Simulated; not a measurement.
# Na2Au2O3N, r2SCAN: a self-consistent calculation at fixed positions

Program: an electronic-structure code (development build), plane waves with its own PAW datasets. The cell is a crystal's, with a point defect. It was generated, and needn't be a real material.

## Input

Lengths are in Å, energies in eV and positions fractional. Keys for the starting density, mixing and convergence are left out.

```yaml
crystal:
  lattice:
    - [3.963154, 0.016828, -0.011323]
    - [1.957012, -5.810724, -0.030739]
    - [0.016524, -0.025071, -5.765525]
  atoms:
    - { symbol: Na, position: [0.340691, 0.395258, 0.703517] }
    - { symbol: Na, position: [0.721818, 0.599247, 0.206539] }
    - { symbol: Au, position: [0.0647, 0.011661, 0.720685] }
    - { symbol: Au, position: [0.979507, 0.969087, 0.233421] }
    - { symbol: O, position: [0.119143, 0.727187, 0.019219] }
    - { symbol: O, position: [0.788712, 0.289497, 0.517669] }
    - { symbol: "N", position: [0.919847, 0.253008, 0.991699] }
    - { symbol: O, position: [0.067146, 0.782869, 0.50177] }
kpoints:
  mp_grid: { grid: [5, 3, 3], shift: [0.0, 0.0, 0.0] }
magnetization:
  spin_polarized: false
scf:
  occupations: { method: methfessel_paxton, width: 0.0111 }
  lower_state_search: "off"
hamiltonian:
  pseudopotentials: { kind: paw }
  xc: r2scan
basis:
  ecutwfc: 500
```

## Result

- Free energy: -31386.6732 eV per cell, -3923.3342 eV per atom (its zero depends on the PAW datasets)
- Energy extrapolated to zero smearing: -31386.6732 eV per cell
- Valence electrons: 79
- k-points at the start of the run: 23
- Spin: not polarised

Electrons near each atom are the smooth valence density's integral over a sphere (radii in Å: Na 1.40, Au 1.40, O 0.95, N 1.02). The spheres may overlap, only waves up to 11 Å⁻¹ are summed, and the values aren't ionic charges.

| Atom | Electrons |
|---|---|
| Na 1 | 8.50 |
| Na 2 | 8.37 |
| Au 3 | 18.10 |
| Au 4 | 18.29 |
| O 5 | 5.62 |
| O 6 | 5.53 |
| N 7 | 4.55 |
| O 8 | 5.77 |

Long-wave Fourier components of the smooth valence density, as its integral over the cell times exp(-iG·r), in electrons:

| h k l | d, Å | Re | Im |
|---|---|---|---|
| 0 1 0 | 5.819 | 18.3 | 2.69 |
| 0 0 1 | 5.765 | -2.47 | 0.03 |
| 0 1 1 | 4.113 | 11.9 | 4.12 |
| 0 1 -1 | 4.078 | -15.3 | 3.74 |
| 1 0 0 | 3.761 | 33.7 | -1.26 |
| 1 1 0 | 3.742 | 33.0 | 1.04 |
| 1 0 1 | 3.154 | 18.3 | -2.87 |
| 1 1 1 | 3.151 | -6.16 | -1.46 |
| 1 0 -1 | 3.146 | -16.1 | 3.96 |
| 1 1 -1 | 3.127 | -1.54 | -4.68 |
| 0 2 0 | 2.909 | 10.1 | 5.45 |
| 0 0 2 | 2.883 | -16.4 | -15.2 |
| 1 -1 0 | 2.784 | 21.7 | -10.7 |
| 1 2 0 | 2.760 | 16.2 | -1.48 |

This state isn't known to be the ground state.
